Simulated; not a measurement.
# VAs, PBE: a self-consistent calculation at fixed positions

Program: an electronic-structure code (development build), plane waves with its own PAW datasets. The cell is a known structure type with other elements put in, at an estimated volume. It was generated, and needn't be a real material.

## Input

Lengths are in Å, energies in eV and positions fractional. Keys for the starting density, mixing and convergence are left out.

```yaml
crystal:
  lattice:
    - [0.0, 2.58677487, 2.58677487]
    - [2.58677487, 0.0, 2.58677487]
    - [2.58677487, 2.58677487, 0.0]
  atoms:
    - { symbol: V, position: [0.0, 0.0, 0.0], spin: 2.0 }
    - { symbol: As, position: [0.5, 0.5, 0.5] }
kpoints:
  mp_grid: { grid: [6, 6, 6], shift: [0.0, 0.0, 0.0] }
magnetization:
  spin_polarized: true
scf:
  occupations: { method: gaussian, width: 0.0513 }
hamiltonian:
  pseudopotentials: { kind: paw }
  xc: pbe
basis:
  ecutwfc: 420
```

## Result

- Free energy: -7768.8955 eV per cell, -3884.4477 eV per atom (its zero depends on the PAW datasets)
- Energy extrapolated to zero smearing: -7768.8937 eV per cell
- Valence electrons: 28
- k-points at the start of the run: 16
- Spin: collinear
- Total spin moment of the cell: about 1.8 μB

Electrons near each atom are the smooth valence density's integral over a sphere (radii in Å: V 1.40, As 1.40). The spheres may overlap, only waves up to 11 Å⁻¹ are summed, and the values aren't ionic charges. The spin moments are the program's own, from other spheres that don't overlap.

| Atom | Electrons | Spin moment, μB |
|---|---|---|
| V 1 | 12.12 | 1.72 |
| As 2 | 14.29 | -0.11 |

Long-wave Fourier components of the smooth valence density, as the integral over the cell of the density times exp(-iG·r), in electrons:

| h k l | d, Å | Re | Im |
|---|---|---|---|
| 0 0 1 | 2.987 | -1.74 | 0.00 |
| 0 1 0 | 2.987 | -1.74 | 0.00 |
| 1 0 0 | 2.987 | -1.74 | 0.00 |
| 1 1 1 | 2.987 | -1.74 | 0.00 |
| 0 1 1 | 2.587 | 16.4 | 0.00 |
| 1 0 1 | 2.587 | 16.4 | 0.00 |
| 1 1 0 | 2.587 | 16.4 | 0.00 |
| 0 1 -1 | 1.829 | 11.6 | 0.00 |
| 1 0 -1 | 1.829 | 11.6 | 0.00 |
| 1 1 2 | 1.829 | 11.6 | 0.00 |
| 1 2 1 | 1.829 | 11.6 | 0.00 |
| 1 -1 0 | 1.829 | 11.6 | 0.00 |
| 2 1 1 | 1.829 | 11.6 | 0.00 |
| 0 1 2 | 1.560 | -1.26 | 0.00 |

This state isn't known to be the ground state.
